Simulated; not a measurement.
# La2O2F2, a composed functional: a self-consistent calculation at fixed positions

Program: an electronic-structure code (development build), plane waves with its own PAW datasets. The cell is strained, with displaced atoms. It was generated, and needn't be a real material.

## Input

Lengths are in Å, energies in eV and positions fractional. Keys for the starting density, mixing and convergence are left out.

```yaml
crystal:
  lattice:
    - [4.175137, -0.083319, 0.045673]
    - [-2.159725, 3.334956, -0.053609]
    - [-2.03566, 1.080327, 6.934762]
  atoms:
    - { symbol: La, position: [0.238032, 0.694166, 0.737953] }
    - { symbol: La, position: [0.728031, 0.18457, 0.290095] }
    - { symbol: O, position: [0.460419, 0.724753, 0.113956] }
    - { symbol: O, position: [0.646133, 0.387113, 0.880084] }
    - { symbol: F, position: [0.083178, 0.800918, 0.350159] }
    - { symbol: F, position: [0.890479, 0.110668, 0.64465] }
kpoints:
  mp_grid: { grid: [5, 6, 3], shift: [0.0, 0.5, 0.5] }
magnetization:
  spin_polarized: false
scf:
  occupations: { method: fermi_dirac }
  lower_state_search: "off"
hamiltonian:
  pseudopotentials: { kind: paw }
  xc: { exchange: r2scan, correlation: pbe }
basis:
  ecutwfc: 500
```

## Result

- Free energy: -15293.7923 eV per cell, -2548.9654 eV per atom (its zero depends on the PAW datasets)
- Energy extrapolated to zero smearing: -15293.7923 eV per cell
- Valence electrons: 48
- k-points at the start of the run: 45
- Spin: not polarised

Electrons near each atom are the smooth valence density's integral over a sphere (radii in Å: La 1.40, O 0.95, F 0.96). The spheres may overlap, only waves up to 11 Å⁻¹ are summed, and the values aren't ionic charges.

| Atom | Electrons |
|---|---|
| La 1 | 8.27 |
| La 2 | 8.45 |
| O 3 | 5.68 |
| O 4 | 5.63 |
| F 5 | 6.85 |
| F 6 | 6.86 |

Long-wave Fourier components of the smooth valence density, as its integral over the cell times exp(-iG·r), in electrons:

| h k l | d, Å | Re | Im |
|---|---|---|---|
| 0 0 1 | 6.966 | -2.02 | 0.29 |
| 1 -1 -1 | 3.523 | 3.64 | -2.36 |
| 0 0 2 | 3.483 | -11.8 | 1.63 |
| 1 -1 0 | 3.426 | -10.4 | 2.67 |
| 1 0 0 | 3.417 | 1.43 | 3.57 |
| 1 0 -1 | 3.275 | -11.7 | -0.98 |
| 0 1 0 | 3.259 | 2.01 | 3.54 |
| 0 1 1 | 3.123 | -2.72 | -2.12 |
| 1 -1 -2 | 2.922 | -12.0 | 1.86 |
| 1 0 1 | 2.896 | -11.2 | 1.86 |
| 0 1 -1 | 2.806 | -11.8 | 3.50 |
| 1 -1 1 | 2.762 | -1.54 | 1.24 |
| 1 0 -2 | 2.654 | -1.81 | -1.17 |
| 0 1 2 | 2.564 | -0.84 | -4.60 |

This state isn't known to be the ground state.
